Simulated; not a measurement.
# NZr, a composed functional +U: a self-consistent calculation at fixed positions

Program: an electronic-structure code (development build), plane waves with its own PAW datasets. The cell is a known structure type with other elements put in, then strained and with its atoms displaced. It was generated, and needn't be a real material.

## Input

Lengths are in Å, energies in eV and positions fractional. Keys for the starting density, mixing and convergence are left out.

```yaml
crystal:
  lattice:
    - [0.050008, 2.345242, 2.259636]
    - [2.261152, 0.060541, 2.249102]
    - [2.263998, 2.337555, 0.057695]
  atoms:
    - { symbol: "N", position: [0.99495, 0.969581, 0.994457] }
    - { symbol: Zr, position: [0.455954, 0.555051, 0.453208] }
kpoints:
  mp_grid: { grid: [7, 7, 7], shift: [0.5, 0.0, 0.5] }
magnetization:
  spin_polarized: false
scf:
  occupations: { method: gaussian, width: 0.0414 }
  lower_state_search: "off"
hamiltonian:
  pseudopotentials: { kind: paw }
  xc: { exchange: { b88: 0.71, rpbe: 0.29 }, correlation: pbesol }
  hubbard:
    projectors: all-electron-ortho-atomic
    sites: [{ species: Zr, l: d, u_eff: 4.36 }]
basis:
  ecutwfc: 420
```

## Result

- Free energy: -4588.1819 eV per cell, -2294.0909 eV per atom (its zero depends on the PAW datasets)
- Energy extrapolated to zero smearing: -4588.1816 eV per cell
- Valence electrons: 17
- k-points at the start of the run: 172
- Spin: not polarised

Electrons near each atom are the smooth valence density's integral over a sphere (radii in Å: N 1.02, Zr 1.40). The spheres may overlap, only waves up to 11 Å⁻¹ are summed, and the values aren't ionic charges.

| Atom | Electrons |
|---|---|
| N 1 | 5.13 |
| Zr 2 | 10.50 |

Eigenvalues of the Hubbard occupation matrices (for one spin):

- Zr 2 4d: 0.27 0.27 0.28 0.28 0.30

Long-wave Fourier components of the smooth valence density, as its integral over the cell times exp(-iG·r), in electrons:

| h k l | d, Å | Re | Im |
|---|---|---|---|
| 1 1 1 | 2.671 | -1.94 | -0.34 |
| 1 0 0 | 2.593 | -1.67 | -1.26 |
| 0 0 1 | 2.581 | -1.63 | -1.32 |
| 0 1 0 | 2.579 | -1.61 | 2.26 |
| 1 0 1 | 2.310 | 6.19 | 2.42 |
| 0 1 1 | 2.237 | 6.40 | 0.38 |
| 1 1 0 | 2.224 | 6.33 | 0.30 |
| 2 1 1 | 1.627 | 2.91 | 1.27 |
| 1 1 2 | 1.625 | 2.89 | 1.30 |
| 1 2 1 | 1.594 | 2.87 | 0.36 |
| 1 -1 0 | 1.589 | 2.66 | 0.78 |
| 0 1 -1 | 1.579 | 2.59 | -0.79 |
| 1 0 -1 | 1.561 | 2.82 | -0.03 |
| 2 1 2 | 1.407 | 0.01 | -0.52 |

This state isn't known to be the ground state.
